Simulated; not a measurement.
# VO2, r2SCAN: a self-consistent calculation at fixed positions

Program: an electronic-structure code (development build), plane waves with its own PAW datasets. The system is an isolated atom, molecule or cluster in a periodic box.

## Input

Lengths are in Å, energies in eV and positions fractional. Keys for the starting density, mixing and convergence are left out.

```yaml
crystal:
  lattice:
    - [11.311863, 0.0, 0.0]
    - [0.0, 11.311863, 0.0]
    - [0.0, 0.0, 11.311863]
  atoms:
    - { symbol: V, position: [0.5, 0.5, 0.5], spin: 2 }
    - { symbol: O, position: [0.5, 0.617535626, 0.596039474] }
    - { symbol: O, position: [0.617535626, 0.5, 0.403960526] }
kpoints:
  mp_grid: { grid: [1, 1, 1], shift: [0.0, 0.0, 0.0] }
magnetization:
  spin_polarized: true
scf:
  occupations: { method: fermi_dirac }
hamiltonian:
  pseudopotentials: { kind: paw }
  xc: r2scan
basis:
  ecutwfc: 500
```

## Result

- Free energy: -4050.8569 eV per cell, -1350.2856 eV per atom (its zero depends on the PAW datasets)
- Energy extrapolated to zero smearing: -4050.8563 eV per cell
- Valence electrons: 25
- k-points at the start of the run: 1
- Spin: collinear
- Total spin moment of the cell: about 1.0 μB

Electrons near each atom are the smooth valence density's integral over a sphere (radii in Å: V 1.40, O 0.95). The spheres may overlap, only waves up to 11 Å⁻¹ are summed, and the values aren't ionic charges. The spin moments are the program's own, from other spheres that don't overlap.

| Atom | Electrons | Spin moment, μB |
|---|---|---|
| V 1 | 13.05 | 0.74 |
| O 2 | 5.56 | -0.14 |
| O 3 | 5.56 | -0.14 |

Long-wave Fourier components of the smooth valence density, as its integral over the cell times exp(-iG·r), in electrons:

| h k l | d, Å | Re | Im |
|---|---|---|---|
| 0 0 1 | 11.312 | -22.0 | 0.00 |
| 0 1 0 | 11.312 | -22.6 | 4.38 |
| 1 0 0 | 11.312 | -22.6 | 4.38 |
| 0 1 1 | 7.999 | 17.7 | -2.62 |
| 0 1 -1 | 7.999 | 22.4 | -4.42 |
| 1 0 1 | 7.999 | 22.4 | -4.42 |
| 1 0 -1 | 7.999 | 17.7 | -2.62 |
| 1 1 0 | 7.999 | 20.5 | -8.48 |
| 1 -1 0 | 7.999 | 20.3 | 0.00 |
| 1 1 1 | 6.531 | -18.3 | 6.83 |
| 1 1 -1 | 6.531 | -18.3 | 6.83 |
| 1 -1 1 | 6.531 | -22.8 | 0.00 |
| 1 -1 -1 | 6.531 | -13.6 | 0.00 |
| 0 0 2 | 5.656 | 14.7 | 0.00 |

This state isn't known to be the ground state.
